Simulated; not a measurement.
# Cl12Hf2Fe2, r2SCAN: a self-consistent calculation at fixed positions

Program: an electronic-structure code (development build), plane waves with its own PAW datasets. The cell is disordered. It was generated, and needn't be a real material.

## Input

Lengths are in Å, energies in eV and positions fractional. Keys for the starting density, mixing and convergence are left out.

```yaml
crystal:
  lattice:
    - [8.238754, -0.081929, -0.452571]
    - [0.508024, 7.579772, 1.497105]
    - [-1.60358, -0.985925, 6.501119]
  atoms:
    - { symbol: Cl, position: [0.610657, 0.176196, 0.831569] }
    - { symbol: Cl, position: [0.199488, 0.539963, 0.478097] }
    - { symbol: Cl, position: [0.131309, 0.159508, 0.463345] }
    - { symbol: Cl, position: [0.636531, 0.085288, 0.238167] }
    - { symbol: Cl, position: [0.094483, 0.679836, 0.077641] }
    - { symbol: Cl, position: [0.4278, 0.285519, 0.424537] }
    - { symbol: Cl, position: [0.632355, 0.538853, 0.36512] }
    - { symbol: Cl, position: [0.391438, 0.813429, 0.040662] }
    - { symbol: Cl, position: [0.935037, 0.402964, 0.188007] }
    - { symbol: Cl, position: [0.837772, 0.772299, 0.258024] }
    - { symbol: Cl, position: [0.113054, 0.877921, 0.70693] }
    - { symbol: Cl, position: [0.837155, 0.694256, 0.700104] }
    - { symbol: Hf, position: [0.446461, 0.867353, 0.530859] }
    - { symbol: Hf, position: [0.249155, 0.326752, 0.921472] }
    - { symbol: Fe, position: [0.965519, 0.047639, 0.037289] }
    - { symbol: Fe, position: [0.607985, 0.54783, 0.918034] }
kpoints:
  mp_grid: { grid: [3, 3, 3], shift: [0.0, 0.5, 0.5] }
magnetization:
  spin_polarized: false
scf:
  occupations: { method: gaussian, width: 0.1597 }
  lower_state_search: "off"
hamiltonian:
  pseudopotentials: { kind: paw }
  xc: r2scan
basis:
  ecutwfc: 500
```

## Result

- Free energy: -53428.4809 eV per cell, -3339.2801 eV per atom (its zero depends on the PAW datasets)
- Energy extrapolated to zero smearing: -53428.3690 eV per cell
- Valence electrons: 168
- k-points at the start of the run: 14
- Spin: not polarised

Electrons near each atom are the smooth valence density's integral over a sphere (radii in Å: Cl 1.28, Hf 1.40, Fe 1.40). The spheres may overlap, only waves up to 11 Å⁻¹ are summed, and the values aren't ionic charges.

| Atom | Electrons |
|---|---|
| Cl 1 | 6.12 |
| Cl 2 | 6.08 |
| Cl 3 | 6.10 |
| Cl 4 | 6.06 |
| Cl 5 | 6.08 |
| Cl 6 | 6.06 |
| Cl 7 | 6.05 |
| Cl 8 | 6.10 |
| Cl 9 | 6.08 |
| Cl 10 | 6.05 |
| Cl 11 | 6.09 |
| Cl 12 | 6.06 |
| Hf 13 | 23.17 |
| Hf 14 | 23.24 |
| Fe 15 | 14.62 |
| Fe 16 | 14.66 |

Long-wave Fourier components of the smooth valence density, as its integral over the cell times exp(-iG·r), in electrons:

| h k l | d, Å | Re | Im |
|---|---|---|---|
| 1 0 0 | 7.890 | -14.5 | -17.2 |
| 0 1 0 | 7.728 | 0.78 | 3.86 |
| 0 0 1 | 6.476 | 16.3 | 4.33 |
| 1 0 -1 | 5.915 | 9.97 | 13.7 |
| 1 1 0 | 5.681 | -11.4 | -10.8 |
| 1 -1 0 | 5.374 | 19.4 | 8.94 |
| 0 1 1 | 5.071 | -15.7 | -26.8 |
| 0 1 -1 | 4.863 | -14.9 | -19.5 |
| 1 1 -1 | 4.704 | 11.5 | 17.8 |
| 1 -1 -1 | 4.691 | 29.3 | -7.23 |
| 1 0 1 | 4.418 | 33.9 | -7.16 |
| 2 0 0 | 3.945 | 10.8 | -5.29 |
| 1 1 1 | 3.939 | 16.0 | 11.2 |
| 2 0 -1 | 3.909 | -20.5 | -1.73 |

This state isn't known to be the ground state.
